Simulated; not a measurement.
# O6Ge2Cu2, r2SCAN: a self-consistent calculation at fixed positions

Program: an electronic-structure code (development build), plane waves with its own PAW datasets. The cell matches entry 1528527 of the Crystallography Open Database, at 0.964 times its volume per atom.

## Input

Lengths are in Å, energies in eV and positions fractional. Keys for the starting density, mixing and convergence are left out.

```yaml
crystal:
  lattice:
    - [4.74190007, 0.0, 0.0]
    - [0.0, 8.39711471, 0.0]
    - [0.0, 0.0, 2.89453483]
  atoms:
    - { symbol: O, position: [0.807, 0.153, 0.5] }
    - { symbol: O, position: [0.193, 0.653, 0.5] }
    - { symbol: O, position: [0.302, 0.0, 0.0] }
    - { symbol: O, position: [0.698, 0.5, 0.0] }
    - { symbol: Ge, position: [0.08, 0.0, 0.5] }
    - { symbol: Ge, position: [0.92, 0.5, 0.5] }
    - { symbol: Cu, position: [0.5, 0.25, 0.0] }
    - { symbol: Cu, position: [0.5, 0.75, 0.0] }
    - { symbol: O, position: [0.807, 0.847, 0.5] }
    - { symbol: O, position: [0.193, 0.347, 0.5] }
kpoints:
  mp_grid: { grid: [4, 2, 6], shift: [0.0, 0.0, 0.5] }
magnetization:
  spin_polarized: true
scf:
  occupations: { method: methfessel_paxton, width: 0.0922 }
hamiltonian:
  pseudopotentials: { kind: paw }
  xc: r2scan
basis:
  ecutwfc: 500
```

## Result

- Free energy: -25272.4785 eV per cell, -2527.2478 eV per atom (its zero depends on the PAW datasets)
- Energy extrapolated to zero smearing: -25272.4780 eV per cell
- Valence electrons: 102
- k-points at the start of the run: 18
- Spin: collinear
- Total spin moment of the cell: about 2.0 μB

Electrons near each atom are the smooth valence density's integral over a sphere (radii in Å: O 0.95, Ge 1.40, Cu 1.40). The spheres may overlap, only waves up to 11 Å⁻¹ are summed, and the values aren't ionic charges. The spin moments are the program's own, from other spheres that don't overlap.

| Atom | Electrons | Spin moment, μB |
|---|---|---|
| O 1 | 5.62 | 0.28 |
| O 2 | 5.62 | 0.28 |
| O 3 | 5.79 | -0.01 |
| O 4 | 5.79 | -0.01 |
| Ge 5 | 14.42 | 0.00 |
| Ge 6 | 14.42 | 0.00 |
| Cu 7 | 18.20 | 0.45 |
| Cu 8 | 18.20 | 0.45 |
| O 9 | 5.62 | 0.28 |
| O 10 | 5.62 | 0.28 |

Long-wave Fourier components of the smooth valence density, as its integral over the cell times exp(-iG·r), in electrons:

| h k l | d, Å | Re | Im |
|---|---|---|---|
| 1 0 0 | 4.742 | -9.16 | 0.00 |
| 0 2 0 | 4.199 | -7.41 | 0.00 |
| 1 1 0 | 4.129 | 0.00 | -8.91 |
| 1 -1 0 | 4.129 | 0.00 | -8.91 |
| 1 2 0 | 3.143 | 41.2 | 0.00 |
| 1 -2 0 | 3.143 | 41.2 | 0.00 |
| 0 0 1 | 2.894 | 1.41 | 0.00 |
| 1 0 1 | 2.471 | -49.2 | 0.00 |
| 1 0 -1 | 2.471 | -49.2 | 0.00 |
| 1 3 0 | 2.410 | 0.00 | -28.7 |
| 1 -3 0 | 2.410 | 0.00 | -28.7 |
| 0 2 1 | 2.383 | -29.9 | 0.00 |
| 0 2 -1 | 2.383 | -29.9 | 0.00 |
| 2 0 0 | 2.371 | 17.6 | 0.00 |

This state isn't known to be the ground state.
